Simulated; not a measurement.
# Te2Rb2I6, r2SCAN: a self-consistent calculation at fixed positions

Program: an electronic-structure code (development build), plane waves with its own PAW datasets. The cell is a known structure type with other elements put in, then strained and with its atoms displaced. It was generated, and needn't be a real material.

## Input

Lengths are in Å, energies in eV and positions fractional. Keys for the starting density, mixing and convergence are left out.

```yaml
crystal:
  lattice:
    - [8.259575, 0.008658, -0.007555]
    - [-4.122289, 7.149564, 0.003421]
    - [-0.006404, -0.000349, 6.976275]
  atoms:
    - { symbol: Te, position: [0.009067, 0.007772, 0.991249] }
    - { symbol: Te, position: [0.976771, 0.98735, 0.511475] }
    - { symbol: Rb, position: [0.315986, 0.650737, 0.742728] }
    - { symbol: Rb, position: [0.672237, 0.3344, 0.258315] }
    - { symbol: I, position: [0.176173, 0.339447, 0.260669] }
    - { symbol: I, position: [0.832613, 0.158538, 0.737749] }
    - { symbol: I, position: [0.643694, 0.815323, 0.263861] }
    - { symbol: I, position: [0.84264, 0.681187, 0.759634] }
    - { symbol: I, position: [0.176473, 0.833181, 0.262251] }
    - { symbol: I, position: [0.324087, 0.168891, 0.771715] }
kpoints:
  mp_grid: { grid: [3, 3, 3], shift: [0.5, 0.5, 0.0] }
magnetization:
  spin_polarized: false
scf:
  occupations: { method: fermi_dirac }
  lower_state_search: "off"
hamiltonian:
  pseudopotentials: { kind: paw }
  xc: r2scan
basis:
  ecutwfc: 500
```

## Result

- Free energy: -65715.8179 eV per cell, -6571.5818 eV per atom (its zero depends on the PAW datasets)
- Energy extrapolated to zero smearing: -65715.6665 eV per cell
- Valence electrons: 152
- k-points at the start of the run: 14
- Spin: not polarised

Electrons near each atom are the smooth valence density's integral over a sphere (radii in Å: Te 1.40, Rb 1.40, I 1.40). The spheres may overlap, only waves up to 11 Å⁻¹ are summed, and the values aren't ionic charges.

| Atom | Electrons |
|---|---|
| Te 1 | 14.11 |
| Te 2 | 14.10 |
| Rb 3 | 7.43 |
| Rb 4 | 7.42 |
| I 5 | 15.08 |
| I 6 | 15.14 |
| I 7 | 15.09 |
| I 8 | 15.13 |
| I 9 | 15.09 |
| I 10 | 15.12 |

Long-wave Fourier components of the smooth valence density, as its integral over the cell times exp(-iG·r), in electrons:

| h k l | d, Å | Re | Im |
|---|---|---|---|
| 1 0 0 | 7.160 | 35.0 | -2.03 |
| 0 1 0 | 7.154 | 35.2 | 2.13 |
| 1 -1 0 | 7.147 | 37.0 | 2.69 |
| 0 0 1 | 6.976 | -2.42 | 1.54 |
| 1 0 -1 | 5.001 | 13.0 | -10.2 |
| 1 -1 -1 | 4.996 | -10.3 | -9.40 |
| 0 1 -1 | 4.995 | -13.4 | -7.25 |
| 0 1 1 | 4.994 | 13.1 | 1.64 |
| 1 0 1 | 4.992 | -14.3 | 2.83 |
| 1 -1 1 | 4.988 | 14.2 | -0.79 |
| 1 1 0 | 4.134 | 9.44 | 1.59 |
| 2 -1 0 | 4.130 | 9.27 | -1.09 |
| 1 -2 0 | 4.126 | 9.35 | -0.01 |
| 2 0 0 | 3.580 | -19.3 | 1.45 |

This state isn't known to be the ground state.
